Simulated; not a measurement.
# NiF6Pt, a composed functional +U: a self-consistent calculation at fixed positions

Program: an electronic-structure code (development build), plane waves with its own PAW datasets. The cell is a slab in vacuum. It was generated, and needn't be a real material.

## Input

Lengths are in Å, energies in eV and positions fractional. Keys for the starting density, mixing and convergence are left out.

```yaml
crystal:
  lattice:
    - [5.325383, 0.0, 0.0]
    - [-0.127592, 5.211551, 0.0]
    - [0.0, 0.0, 15.279559]
  atoms:
    - { symbol: Ni, position: [0.630294, 0.342064, 0.070488] }
    - { symbol: F, position: [0.849602, 0.002268, 0.043572] }
    - { symbol: F, position: [0.11361, 0.965171, 0.195838] }
    - { symbol: F, position: [0.955385, 0.538409, 0.106439] }
    - { symbol: F, position: [0.44474, 0.630776, 0.101029] }
    - { symbol: F, position: [0.626946, 0.197103, 0.199686] }
    - { symbol: F, position: [0.333603, 0.129401, 0.040688] }
    - { symbol: Pt, position: [0.139565, 0.832288, 0.068911] }
kpoints:
  mp_grid: { grid: [4, 4, 1], shift: [0.5, 0.5, 0.0] }
magnetization:
  spin_polarized: true
scf:
  occupations: { method: fermi_dirac }
hamiltonian:
  pseudopotentials: { kind: paw }
  xc:
    exchange: { pbe: { weight: 1.0, kappa: 1.281, mu: 0.1896 } }
    correlation: pbesol
  hubbard:
    projectors: all-electron-ortho-atomic
    sites: [{ species: Ni, l: d, u_eff: 6.88 }]
basis:
  ecutwfc: 420
```

## Result

- Free energy: -23175.2258 eV per cell, -2896.9032 eV per atom (its zero depends on the PAW datasets)
- Energy extrapolated to zero smearing: -23175.1420 eV per cell
- Valence electrons: 78
- k-points at the start of the run: 8
- Spin: collinear
- Total spin moment of the cell: about 1.9 μB

Electrons near each atom are the smooth valence density's integral over a sphere (radii in Å: Ni 1.38, F 0.96, Pt 1.40). The spheres may overlap, only waves up to 11 Å⁻¹ are summed, and the values aren't ionic charges. The spin moments are the program's own, from other spheres that don't overlap.

| Atom | Electrons | Spin moment, μB |
|---|---|---|
| Ni 1 | 17.25 | 1.69 |
| F 2 | 6.77 | 0.01 |
| F 3 | 6.51 | -0.13 |
| F 4 | 6.74 | 0.01 |
| F 5 | 6.72 | 0.02 |
| F 6 | 6.49 | 0.42 |
| F 7 | 6.78 | 0.02 |
| Pt 8 | 17.50 | -0.13 |

Eigenvalues of the Hubbard occupation matrices (spin up; spin down):

- Ni 1 3d: 0.99 0.99 1.00 1.00 1.00; 0.09 0.10 1.00 1.00 1.00

Long-wave Fourier components of the smooth valence density, as its integral over the cell times exp(-iG·r), in electrons:

| h k l | d, Å | Re | Im |
|---|---|---|---|
| 0 0 1 | 15.280 | 60.6 | -40.4 |
| 0 0 2 | 7.640 | 25.5 | -53.6 |
| 1 0 0 | 5.324 | -0.43 | -0.09 |
| 0 1 0 | 5.212 | 7.34 | -3.80 |
| 0 0 3 | 5.093 | 1.12 | -43.3 |
| 1 0 1 | 5.027 | -0.07 | -0.42 |
| 1 0 -1 | 5.027 | -1.14 | -0.50 |
| 0 1 1 | 4.933 | 1.25 | -5.12 |
| 0 1 -1 | 4.933 | 5.91 | 1.99 |
| 1 0 2 | 4.368 | -0.61 | -0.44 |
| 1 0 -2 | 4.368 | -1.34 | -1.38 |
| 0 1 2 | 4.305 | -0.74 | 1.94 |
| 0 1 -2 | 4.305 | -0.81 | 0.04 |
| 0 0 4 | 3.820 | -6.24 | -31.9 |

This state isn't known to be the ground state.
